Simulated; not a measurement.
# Nb4B8Co4, RPBE: a self-consistent calculation at fixed positions

Program: an electronic-structure code (development build), plane waves with its own PAW datasets. The cell is strained, with displaced atoms. It was generated, and needn't be a real material.

## Input

Lengths are in Å, energies in eV and positions fractional. Keys for the starting density, mixing and convergence are left out.

```yaml
crystal:
  lattice:
    - [6.134998, 0.002876, -1.3e-05]
    - [0.001485, 3.189372, -0.00405]
    - [-1.8e-05, -0.01064, 8.350468]
  atoms:
    - { symbol: Nb, position: [0.111712, 0.277778, 0.126192] }
    - { symbol: Nb, position: [0.347144, 0.798207, 0.630578] }
    - { symbol: Nb, position: [0.637575, 0.234463, 0.370911] }
    - { symbol: Nb, position: [0.834801, 0.769394, 0.881542] }
    - { symbol: B, position: [0.13981, 0.27559, 0.807418] }
    - { symbol: B, position: [0.321713, 0.713999, 0.318754] }
    - { symbol: B, position: [0.677691, 0.227528, 0.721512] }
    - { symbol: B, position: [0.84216, 0.711661, 0.183067] }
    - { symbol: B, position: [0.216506, 0.238985, 0.414339] }
    - { symbol: B, position: [0.275816, 0.750352, 0.889003] }
    - { symbol: B, position: [0.735656, 0.246233, 0.106162] }
    - { symbol: B, position: [0.765984, 0.736862, 0.592844] }
    - { symbol: Co, position: [0.956202, 0.218047, 0.628467] }
    - { symbol: Co, position: [0.512547, 0.741657, 0.133417] }
    - { symbol: Co, position: [0.525365, 0.227634, 0.882791] }
    - { symbol: Co, position: [0.010339, 0.801528, 0.382574] }
kpoints:
  mp_grid: { grid: [3, 6, 2], shift: [0.0, 0.0, 0.0] }
magnetization:
  spin_polarized: false
scf:
  occupations: { method: gaussian, width: 0.0238 }
  lower_state_search: "off"
hamiltonian:
  pseudopotentials: { kind: paw }
  xc: rpbe
basis:
  ecutwfc: 420
```

## Result

- Free energy: -40021.9785 eV per cell, -2501.3737 eV per atom (its zero depends on the PAW datasets)
- Energy extrapolated to zero smearing: -40021.9764 eV per cell
- Valence electrons: 144
- k-points at the start of the run: 20
- Spin: not polarised

Electrons near each atom are the smooth valence density's integral over a sphere (radii in Å: Nb 1.40, B 1.15, Co 1.39). The spheres may overlap, only waves up to 11 Å⁻¹ are summed, and the values aren't ionic charges.

| Atom | Electrons |
|---|---|
| Nb 1 | 11.46 |
| Nb 2 | 11.43 |
| Nb 3 | 11.41 |
| Nb 4 | 11.68 |
| B 5 | 3.13 |
| B 6 | 3.18 |
| B 7 | 3.89 |
| B 8 | 3.39 |
| B 9 | 3.17 |
| B 10 | 2.96 |
| B 11 | 3.29 |
| B 12 | 3.07 |
| Co 13 | 17.80 |
| Co 14 | 17.42 |
| Co 15 | 17.76 |
| Co 16 | 17.62 |

Long-wave Fourier components of the smooth valence density, as its integral over the cell times exp(-iG·r), in electrons:

| h k l | d, Å | Re | Im |
|---|---|---|---|
| 0 0 1 | 8.350 | 0.50 | -0.27 |
| 1 0 0 | 6.135 | 1.08 | 8.95 |
| 1 0 -1 | 4.944 | -20.9 | 3.43 |
| 1 0 1 | 4.944 | -27.5 | 3.34 |
| 0 0 2 | 4.175 | -3.50 | 0.52 |
| 1 0 -2 | 3.452 | 12.4 | 2.57 |
| 1 0 2 | 3.452 | -9.25 | -2.16 |
| 0 1 0 | 3.189 | 9.70 | -0.61 |
| 2 0 0 | 3.067 | 34.6 | -2.29 |
| 0 1 -1 | 2.982 | -23.8 | -4.59 |
| 0 1 1 | 2.977 | 11.8 | 2.80 |
| 2 0 -1 | 2.879 | 20.0 | -1.83 |
| 2 0 1 | 2.879 | -17.1 | -13.0 |
| 1 1 0 | 2.831 | 8.62 | -0.37 |

This state isn't known to be the ground state.
